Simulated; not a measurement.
# O4Na2Mn2, PBE: a self-consistent calculation at fixed positions

Program: an electronic-structure code (development build), plane waves with its own PAW datasets. The cell is strained, with displaced atoms. It was generated, and needn't be a real material.

## Input

Lengths are in Å, energies in eV and positions fractional. Keys for the starting density, mixing and convergence are left out.

```yaml
crystal:
  lattice:
    - [2.940532, -0.038662, -0.046623]
    - [-0.085708, 6.366584, 0.091445]
    - [-0.078031, 0.069039, 4.822501]
  atoms:
    - { symbol: O, position: [0.237361, 0.171066, 0.745677] }
    - { symbol: O, position: [0.755865, 0.817555, 0.23826] }
    - { symbol: Na, position: [0.251388, 0.124791, 0.271101] }
    - { symbol: Na, position: [0.766781, 0.861465, 0.76077] }
    - { symbol: O, position: [0.232943, 0.576866, 0.746884] }
    - { symbol: O, position: [0.756989, 0.42626, 0.245488] }
    - { symbol: Mn, position: [0.252335, 0.627074, 0.244931] }
    - { symbol: Mn, position: [0.740034, 0.383806, 0.743503] }
kpoints:
  mp_grid: { grid: [6, 3, 4], shift: [0.0, 0.5, 0.0] }
magnetization:
  spin_polarized: false
scf:
  occupations: { method: fermi_dirac }
  lower_state_search: "off"
hamiltonian:
  pseudopotentials: { kind: paw }
  xc: pbe
basis:
  ecutwfc: 420
```

## Result

- Free energy: -13040.4026 eV per cell, -1630.0503 eV per atom (its zero depends on the PAW datasets)
- Energy extrapolated to zero smearing: -13040.1990 eV per cell
- Valence electrons: 72
- k-points at the start of the run: 38
- Spin: not polarised

Electrons near each atom are the smooth valence density's integral over a sphere (radii in Å: O 0.95, Na 1.40, Mn 1.40). The spheres may overlap, only waves up to 11 Å⁻¹ are summed, and the values aren't ionic charges.

| Atom | Electrons |
|---|---|
| O 1 | 5.62 |
| O 2 | 5.68 |
| Na 3 | 8.43 |
| Na 4 | 8.48 |
| O 5 | 5.66 |
| O 6 | 5.63 |
| Mn 7 | 15.17 |
| Mn 8 | 14.99 |

Long-wave Fourier components of the smooth valence density, as the integral over the cell of the density times exp(-iG·r), in electrons:

| h k l | d, Å | Re | Im |
|---|---|---|---|
| 0 1 0 | 6.363 | -13.5 | 1.40 |
| 0 0 1 | 4.819 | -0.31 | 0.08 |
| 0 1 1 | 3.895 | 9.83 | 1.43 |
| 0 1 -1 | 3.791 | -10.1 | 2.57 |
| 0 2 0 | 3.182 | -0.53 | -0.69 |
| 1 0 0 | 2.939 | 1.05 | -0.04 |
| 1 -1 0 | 2.695 | 0.36 | -2.02 |
| 0 2 1 | 2.690 | -18.6 | 1.63 |
| 1 1 0 | 2.642 | 0.84 | -0.35 |
| 0 2 -1 | 2.622 | 17.9 | 0.49 |
| 1 0 -1 | 2.545 | 15.1 | 0.47 |
| 1 0 1 | 2.475 | -14.8 | 1.80 |
| 0 0 2 | 2.410 | -44.4 | -0.03 |
| 1 -1 -1 | 2.394 | -2.25 | 0.01 |

This state isn't known to be the ground state. Spin polarisation was switched off, and a magnetic state may lie much lower.
